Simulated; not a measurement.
# S2ZnN2, PBE: a self-consistent calculation at fixed positions

Program: an electronic-structure code (development build), plane waves with its own PAW datasets. The cell is a known structure type with other elements put in, then strained and with its atoms displaced. It was generated, and needn't be a real material.

## Input

Lengths are in Å, energies in eV and positions fractional. Keys for the starting density, mixing and convergence are left out.

```yaml
crystal:
  lattice:
    - [0.03074, 3.678858, -0.060885]
    - [3.55786, 0.03074, 0.051393]
    - [1.713503, 1.950518, -5.657604]
  atoms:
    - { symbol: S, position: [0.414295, 0.338465, 0.294] }
    - { symbol: S, position: [0.69018, 0.692472, 0.663812] }
    - { symbol: Zn, position: [0.048668, 0.029265, 0.97631] }
    - { symbol: "N", position: [0.092219, 0.174809, 0.705476] }
    - { symbol: "N", position: [0.842031, 0.869484, 0.268227] }
kpoints:
  mp_grid: { grid: [5, 5, 3], shift: [0.0, 0.5, 0.5] }
magnetization:
  spin_polarized: false
scf:
  occupations: { method: methfessel_paxton, width: 0.0184 }
  lower_state_search: "off"
hamiltonian:
  pseudopotentials: { kind: paw }
  xc: pbe
basis:
  ecutwfc: 420
```

## Result

- Free energy: -5881.2965 eV per cell, -1176.2593 eV per atom (its zero depends on the PAW datasets)
- Energy extrapolated to zero smearing: -5881.2966 eV per cell
- Valence electrons: 34
- k-points at the start of the run: 38
- Spin: not polarised

Electrons near each atom are the smooth valence density's integral over a sphere (radii in Å: S 1.32, Zn 1.40, N 1.02). The spheres may overlap, only waves up to 11 Å⁻¹ are summed, and the values aren't ionic charges.

| Atom | Electrons |
|---|---|
| S 1 | 4.88 |
| S 2 | 4.87 |
| Zn 3 | 12.93 |
| N 4 | 4.74 |
| N 5 | 4.67 |

Long-wave Fourier components of the smooth valence density, as its integral over the cell times exp(-iG·r), in electrons:

| h k l | d, Å | Re | Im |
|---|---|---|---|
| 0 0 1 | 5.649 | 5.02 | 0.95 |
| 1 0 1 | 3.532 | 10.1 | 0.34 |
| 1 0 0 | 3.462 | 9.80 | -0.39 |
| 0 1 0 | 3.421 | 10.2 | -1.98 |
| 0 1 1 | 3.364 | 9.94 | -0.69 |
| 0 0 2 | 2.824 | -0.99 | 0.57 |
| 1 0 2 | 2.676 | 6.61 | -2.27 |
| 0 1 -1 | 2.624 | 5.75 | -2.21 |
| 1 0 -1 | 2.587 | 5.24 | -5.48 |
| 1 1 1 | 2.579 | 16.3 | -2.72 |
| 0 1 2 | 2.549 | 6.08 | 1.30 |
| 1 -1 0 | 2.534 | 16.1 | 0.19 |
| 1 -1 1 | 2.351 | 3.80 | -0.41 |
| 1 1 2 | 2.349 | 4.95 | -1.41 |

This state isn't known to be the ground state.
